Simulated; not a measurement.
# O6Sr2CuTe, r2SCAN +U: a self-consistent calculation at fixed positions

Program: an electronic-structure code (development build), plane waves with its own PAW datasets. The cell matches entry 1521260 of the Crystallography Open Database, at 0.971 times its volume per atom.

## Input

Lengths are in Å, energies in eV and positions fractional. Keys for the starting density, mixing and convergence are left out.

```yaml
crystal:
  lattice:
    - [0.0, 5.37797, 0.0]
    - [5.37797, 0.0, 0.0]
    - [2.688985, 2.688985, -4.19202]
  atoms:
    - { symbol: O, position: [0.206, 0.297, 0.0] }
    - { symbol: O, position: [0.297, 0.794, 0.0] }
    - { symbol: O, position: [0.794, 0.703, 0.0] }
    - { symbol: O, position: [0.703, 0.206, 0.0] }
    - { symbol: O, position: [0.28, 0.28, 0.44] }
    - { symbol: O, position: [0.72, 0.72, 0.56] }
    - { symbol: Sr, position: [0.75, 0.25, 0.5] }
    - { symbol: Sr, position: [0.25, 0.75, 0.5] }
    - { symbol: Cu, position: [0.0, 0.0, 0.0] }
    - { symbol: Te, position: [0.5, 0.5, 0.0] }
kpoints:
  mp_grid: { grid: [4, 4, 4], shift: [0.0, 0.0, 0.0] }
magnetization:
  spin_polarized: true
scf:
  occupations: { method: fermi_dirac, width: 0.0692 }
hamiltonian:
  pseudopotentials: { kind: paw }
  xc: r2scan
  hubbard:
    projectors: all-electron-ortho-atomic
    sites: [{ species: Cu, l: d, u_eff: 6.65 }]
    double_counting: amf
basis:
  ecutwfc: 500
```

## Result

- Free energy: -24153.8234 eV per cell, -2415.3823 eV per atom (its zero depends on the PAW datasets)
- Energy extrapolated to zero smearing: -24153.8234 eV per cell
- Valence electrons: 91
- k-points at the start of the run: 36 (the crystal's symmetry wasn't imposed)
- Spin: collinear
- Total spin moment of the cell: about 1.0 μB

Electrons near each atom are the smooth valence density's integral over a sphere (radii in Å: O 0.95, Sr 1.40, Cu 1.40, Te 1.40). The spheres may overlap, only waves up to 11 Å⁻¹ are summed, and the values aren't ionic charges. The spin moments are the program's own, from other spheres that don't overlap.

| Atom | Electrons | Spin moment, μB |
|---|---|---|
| O 1 | 5.83 | 0.02 |
| O 2 | 5.83 | 0.02 |
| O 3 | 5.83 | 0.02 |
| O 4 | 5.83 | 0.02 |
| O 5 | 5.84 | 0.01 |
| O 6 | 5.84 | 0.01 |
| Sr 7 | 8.03 | 0.00 |
| Sr 8 | 8.03 | 0.00 |
| Cu 9 | 18.91 | 0.88 |
| Te 10 | 15.72 | 0.01 |

Eigenvalues of the Hubbard occupation matrices (spin up; spin down):

- Cu 9 3d: 0.98 0.98 0.99 1.00 1.00; 0.14 0.98 0.99 1.00 1.00

Long-wave Fourier components of the smooth valence density, as its integral over the cell times exp(-iG·r), in electrons:

| h k l | d, Å | Re | Im |
|---|---|---|---|
| 0 1 0 | 4.527 | 2.32 | 0.00 |
| 0 1 1 | 4.527 | 2.32 | 0.00 |
| 1 0 0 | 4.527 | 2.32 | 0.00 |
| 1 0 1 | 4.527 | 2.32 | 0.00 |
| 0 0 1 | 4.192 | 26.2 | 0.00 |
| 1 1 1 | 3.803 | 23.2 | 0.00 |
| 1 -1 0 | 3.803 | 23.2 | 0.00 |
| 1 1 0 | 2.817 | 21.6 | 0.00 |
| 1 1 2 | 2.817 | 21.6 | 0.00 |
| 1 -1 1 | 2.817 | 21.6 | 0.00 |
| 1 -1 -1 | 2.817 | 21.6 | 0.00 |
| 0 2 1 | 2.689 | 24.3 | 0.00 |
| 2 0 1 | 2.689 | 24.3 | 0.00 |
| 0 1 2 | 2.480 | 9.42 | 0.00 |

This state isn't known to be the ground state.
